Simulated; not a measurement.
# Sb2Pd2Sr, a composed functional +U: a self-consistent calculation at fixed positions

Program: an electronic-structure code (development build), plane waves with its own PAW datasets. The cell is a known structure type with other elements put in, at an estimated volume. It was generated, and needn't be a real material.

## Input

Lengths are in Å, energies in eV and positions fractional. Keys for the starting density, mixing and convergence are left out.

```yaml
crystal:
  lattice:
    - [0.0, 4.57856, 0.0]
    - [4.57856, 0.0, 0.0]
    - [2.28928, 2.28928, -5.246289]
  atoms:
    - { symbol: Sb, position: [0.386, 0.386, 0.228] }
    - { symbol: Sb, position: [0.614, 0.614, 0.772] }
    - { symbol: Pd, position: [0.75, 0.25, 0.5] }
    - { symbol: Pd, position: [0.25, 0.75, 0.5] }
    - { symbol: Sr, position: [0.0, 0.0, 0.0] }
kpoints:
  mp_grid: { grid: [4, 4, 4], shift: [0.0, 0.0, 0.0] }
magnetization:
  spin_polarized: false
scf:
  occupations: { method: tetrahedron }
  lower_state_search: "off"
hamiltonian:
  pseudopotentials: { kind: paw }
  xc: { exchange: { pbe: 0.41, b88: 0.59 }, correlation: lda }
  hubbard:
    projectors: all-electron-ortho-atomic
    sites: [{ species: Pd, l: d, u: 4.32, j: 0.46 }]
basis:
  ecutwfc: 420
```

## Result

- Free energy: -30775.0493 eV per cell, -6155.0099 eV per atom (its zero depends on the PAW datasets)
- Valence electrons: 76
- k-points at the start of the run: 13
- Spin: not polarised

Electrons near each atom are the smooth valence density's integral over a sphere (radii in Å: Sb 1.40, Pd 1.40, Sr 1.40). The spheres may overlap, only waves up to 11 Å⁻¹ are summed, and the values aren't ionic charges.

| Atom | Electrons |
|---|---|
| Sb 1 | 13.49 |
| Sb 2 | 13.49 |
| Pd 3 | 17.48 |
| Pd 4 | 17.48 |
| Sr 5 | 8.07 |

Eigenvalues of the Hubbard occupation matrices (for one spin):

- Pd 3 4d: 0.95 0.95 0.96 0.98 0.98
- Pd 4 4d: 0.95 0.95 0.96 0.98 0.98

Long-wave Fourier components of the smooth valence density, as its integral over the cell times exp(-iG·r), in electrons:

| h k l | d, Å | Re | Im |
|---|---|---|---|
| 0 0 1 | 5.246 | -20.4 | 0.00 |
| 0 1 0 | 4.196 | -10.5 | 0.00 |
| 0 1 1 | 4.196 | -10.5 | 0.00 |
| 1 0 0 | 4.196 | -10.5 | 0.00 |
| 1 0 1 | 4.196 | -10.5 | 0.00 |
| 1 1 1 | 3.237 | -0.99 | 0.00 |
| 1 -1 0 | 3.237 | -0.99 | 0.00 |
| 0 1 2 | 2.779 | 13.2 | 0.00 |
| 0 1 -1 | 2.779 | 13.2 | 0.00 |
| 1 0 2 | 2.779 | 13.2 | 0.00 |
| 1 0 -1 | 2.779 | 13.2 | 0.00 |
| 1 1 0 | 2.755 | 28.4 | 0.00 |
| 1 1 2 | 2.755 | 28.4 | 0.00 |
| 1 -1 1 | 2.755 | 28.4 | 0.00 |

This state isn't known to be the ground state.
